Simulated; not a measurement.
# FeSi3N, LDA: a self-consistent calculation at fixed positions

Program: an electronic-structure code (development build), plane waves with its own PAW datasets. The cell is a known structure type with other elements put in, then strained and with its atoms displaced. It was generated, and needn't be a real material.

## Input

Lengths are in Å, energies in eV and positions fractional. Keys for the starting density, mixing and convergence are left out.

```yaml
crystal:
  lattice:
    - [3.945748, -0.150925, -0.018738]
    - [-0.150925, 3.834266, 0.10142]
    - [-0.018738, 0.10142, 3.768416]
  atoms:
    - { symbol: Fe, position: [0.026092, 0.972331, 0.982477] }
    - { symbol: Si, position: [0.029273, 0.544089, 0.525542] }
    - { symbol: Si, position: [0.483274, 0.974726, 0.517157] }
    - { symbol: Si, position: [0.530258, 0.472539, 0.958454] }
    - { symbol: "N", position: [0.524292, 0.502991, 0.49568] }
kpoints:
  mp_grid: { grid: [5, 5, 5], shift: [0.5, 0.5, 0.5] }
magnetization:
  spin_polarized: false
scf:
  occupations: { method: fermi_dirac }
  lower_state_search: "off"
hamiltonian:
  pseudopotentials: { kind: paw }
  xc: lda
basis:
  ecutwfc: 420
```

## Result

- Free energy: -6617.0443 eV per cell, -1323.4089 eV per atom (its zero depends on the PAW datasets)
- Energy extrapolated to zero smearing: -6616.9801 eV per cell
- Valence electrons: 33
- k-points at the start of the run: 63
- Spin: not polarised

Electrons near each atom are the smooth valence density's integral over a sphere (radii in Å: Fe 1.40, Si 1.40, N 1.02). The spheres may overlap, only waves up to 11 Å⁻¹ are summed, and the values aren't ionic charges.

| Atom | Electrons |
|---|---|
| Fe 1 | 15.84 |
| Si 2 | 3.97 |
| Si 3 | 4.13 |
| Si 4 | 4.26 |
| N 5 | 5.37 |

Long-wave Fourier components of the smooth valence density, as its integral over the cell times exp(-iG·r), in electrons:

| h k l | d, Å | Re | Im |
|---|---|---|---|
| 1 0 0 | 3.937 | 7.16 | -1.76 |
| 0 1 0 | 3.822 | 7.15 | 2.84 |
| 0 0 1 | 3.764 | 7.17 | 2.29 |
| 1 -1 0 | 2.854 | 12.7 | -4.54 |
| 0 1 1 | 2.756 | 12.8 | 2.36 |
| 1 0 -1 | 2.730 | 12.7 | -2.97 |
| 1 0 1 | 2.712 | 13.1 | -0.75 |
| 1 1 0 | 2.642 | 13.0 | -0.30 |
| 0 1 -1 | 2.614 | 12.8 | 0.32 |
| 1 -1 -1 | 2.325 | 6.93 | -3.88 |
| 1 -1 1 | 2.228 | 7.16 | -1.88 |
| 1 1 1 | 2.196 | 7.07 | 1.47 |
| 1 1 -1 | 2.131 | 6.75 | -0.45 |
| 2 0 0 | 1.968 | 9.82 | -3.33 |

This state isn't known to be the ground state.
